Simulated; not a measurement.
# Ga6Tl2H6, revPBE: a self-consistent calculation at fixed positions

Program: an electronic-structure code (development build), plane waves with its own PAW datasets. The cell is a known structure type with other elements put in, at an estimated volume, with no exact symmetry. It was generated, and needn't be a real material.

## Input

Lengths are in Å, energies in eV and positions fractional. Keys for the starting density, mixing and convergence are left out.

```yaml
crystal:
  lattice:
    - [-0.04170037, 4.77619394, 4.82434164]
    - [4.73911642, 0.01199869, 4.77064258]
    - [4.74454938, 4.72792784, 0.00656573]
  atoms:
    - { symbol: Ga, position: [0.865166, 0.130449, 0.142745] }
    - { symbol: Ga, position: [0.17284, 0.876091, 0.110498] }
    - { symbol: Ga, position: [0.147774, 0.857388, 0.863735] }
    - { symbol: Ga, position: [0.849309, 0.139093, 0.867737] }
    - { symbol: Ga, position: [0.149376, 0.165149, 0.858156] }
    - { symbol: Ga, position: [0.879807, 0.874741, 0.141269] }
    - { symbol: Tl, position: [0.251561, 0.236445, 0.261633] }
    - { symbol: Tl, position: [0.758084, 0.76387, 0.710798] }
    - { symbol: H, position: [0.742793, 0.251085, 0.260089] }
    - { symbol: H, position: [0.275813, 0.715498, 0.266361] }
    - { symbol: H, position: [0.266537, 0.746015, 0.721989] }
    - { symbol: H, position: [0.761945, 0.263559, 0.715007] }
    - { symbol: H, position: [0.270402, 0.266387, 0.73693] }
    - { symbol: H, position: [0.726865, 0.739792, 0.267565] }
kpoints:
  mp_grid: { grid: [3, 4, 4], shift: [0.5, 0.0, 0.0] }
magnetization:
  spin_polarized: false
scf:
  occupations: { method: fermi_dirac, width: 0.0315 }
  lower_state_search: "off"
hamiltonian:
  pseudopotentials: { kind: paw }
  xc: revpbe
basis:
  ecutwfc: 420
```

## Result

- Free energy: -45679.0512 eV per cell, -3262.7894 eV per atom (its zero depends on the PAW datasets)
- Energy extrapolated to zero smearing: -45679.0512 eV per cell
- Valence electrons: 110
- k-points at the start of the run: 26
- Spin: not polarised

Electrons near each atom are the smooth valence density's integral over a sphere (radii in Å: Ga 1.40, Tl 1.40, H 0.66). The spheres may overlap, only waves up to 11 Å⁻¹ are summed, and the values aren't ionic charges.

| Atom | Electrons |
|---|---|
| Ga 1 | 16.16 |
| Ga 2 | 15.52 |
| Ga 3 | 15.17 |
| Ga 4 | 15.11 |
| Ga 5 | 14.86 |
| Ga 6 | 16.24 |
| Tl 7 | 11.14 |
| Tl 8 | 11.14 |
| H 9 | 1.06 |
| H 10 | 0.90 |
| H 11 | 0.95 |
| H 12 | 1.02 |
| H 13 | 1.17 |
| H 14 | 0.79 |

Long-wave Fourier components of the smooth valence density, as its integral over the cell times exp(-iG·r), in electrons:

| h k l | d, Å | Re | Im |
|---|---|---|---|
| 1 0 0 | 5.560 | 41.7 | -2.83 |
| 1 1 1 | 5.496 | 43.6 | -4.10 |
| 0 0 1 | 5.486 | 41.7 | 0.53 |
| 0 1 0 | 5.478 | 45.7 | -1.92 |
| 1 1 0 | 4.794 | 22.2 | -1.23 |
| 0 1 1 | 4.762 | 22.9 | -3.93 |
| 1 0 1 | 4.746 | 22.2 | -4.25 |
| 1 0 -1 | 3.395 | 25.5 | -4.18 |
| 2 1 1 | 3.394 | 23.4 | 1.12 |
| 1 -1 0 | 3.374 | 24.8 | 0.96 |
| 1 2 1 | 3.362 | 26.7 | 0.41 |
| 0 1 -1 | 3.352 | 28.0 | 0.38 |
| 1 1 2 | 3.349 | 26.6 | -2.22 |
| 2 1 0 | 2.906 | 1.22 | 3.15 |

This state isn't known to be the ground state.
